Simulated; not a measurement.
# Ca2Sn2Si2O10, r2SCAN: a self-consistent calculation at fixed positions

Program: an electronic-structure code (development build), plane waves with its own PAW datasets. The cell matches entry 9006653 of the Crystallography Open Database, at 1.014 times its volume per atom.

## Input

Lengths are in Å, energies in eV and positions fractional. Keys for the starting density, mixing and convergence are left out.

```yaml
crystal:
  lattice:
    - [-7.198369, 0.0, 0.0]
    - [-1.331527, -4.471608, 3.078453]
    - [-1.331527, 4.471608, 3.078453]
  atoms:
    - { symbol: Ca, position: [0.75, 0.83696, 0.16304] }
    - { symbol: Ca, position: [0.25, 0.16304, 0.83696] }
    - { symbol: Sn, position: [0.5, 0.5, 0.5] }
    - { symbol: Sn, position: [0.0, 0.5, 0.5] }
    - { symbol: Si, position: [0.25, 0.81847, 0.18153] }
    - { symbol: Si, position: [0.75, 0.18153, 0.81847] }
    - { symbol: O, position: [0.25, 0.4139, 0.5861] }
    - { symbol: O, position: [0.75, 0.5861, 0.4139] }
    - { symbol: O, position: [0.0878, 0.107, 0.2434] }
    - { symbol: O, position: [0.4122, 0.7566, 0.893] }
    - { symbol: O, position: [0.9122, 0.893, 0.7566] }
    - { symbol: O, position: [0.5878, 0.2434, 0.107] }
    - { symbol: O, position: [0.6284, 0.17849, 0.60271] }
    - { symbol: O, position: [0.8716, 0.39729, 0.82151] }
    - { symbol: O, position: [0.3716, 0.82151, 0.39729] }
    - { symbol: O, position: [0.1284, 0.60271, 0.17849] }
kpoints:
  mp_grid: { grid: [3, 4, 4], shift: [0.0, 0.5, 0.5] }
magnetization:
  spin_polarized: false
scf:
  occupations: { method: fermi_dirac, width: 0.0157 }
  lower_state_search: "off"
hamiltonian:
  pseudopotentials: { kind: paw }
  xc: r2scan
basis:
  ecutwfc: 500
```

## Result

- Free energy: -22702.6043 eV per cell, -1418.9128 eV per atom (its zero depends on the PAW datasets)
- Energy extrapolated to zero smearing: -22702.6043 eV per cell
- Valence electrons: 116
- k-points at the start of the run: 16
- Spin: not polarised

Electrons near each atom are the smooth valence density's integral over a sphere (radii in Å: Ca 1.40, Sn 1.40, Si 1.40, O 0.95). The spheres may overlap, only waves up to 11 Å⁻¹ are summed, and the values aren't ionic charges.

| Atom | Electrons |
|---|---|
| Ca 1 | 8.47 |
| Ca 2 | 8.47 |
| Sn 3 | 12.73 |
| Sn 4 | 12.73 |
| Si 5 | 6.99 |
| Si 6 | 6.99 |
| O 7 | 5.85 |
| O 8 | 5.85 |
| O 9 | 5.88 |
| O 10 | 5.88 |
| O 11 | 5.88 |
| O 12 | 5.88 |
| O 13 | 5.87 |
| O 14 | 5.87 |
| O 15 | 5.87 |
| O 16 | 5.87 |

Long-wave Fourier components of the smooth valence density, as its integral over the cell times exp(-iG·r), in electrons:

| h k l | d, Å | Re | Im |
|---|---|---|---|
| 0 0 1 | 5.071 | -16.4 | 0.00 |
| 0 1 0 | 5.071 | -16.4 | 0.00 |
| 1 0 1 | 4.864 | 3.01 | 0.00 |
| 1 1 0 | 4.864 | -3.01 | 0.00 |
| 0 1 -1 | 4.472 | 11.5 | 0.00 |
| 1 1 -1 | 3.703 | 1.03 | 0.00 |
| 1 -1 1 | 3.703 | -1.03 | 0.00 |
| 1 0 -1 | 3.507 | 1.40 | 0.00 |
| 1 -1 0 | 3.507 | -1.40 | 0.00 |
| 2 0 1 | 3.306 | -29.3 | 0.00 |
| 2 1 0 | 3.306 | -29.3 | 0.00 |
| 2 0 0 | 3.303 | 0.88 | 0.00 |
| 0 1 1 | 3.079 | 31.7 | 0.00 |
| 2 1 1 | 2.898 | -6.27 | 0.00 |

This state isn't known to be the ground state.
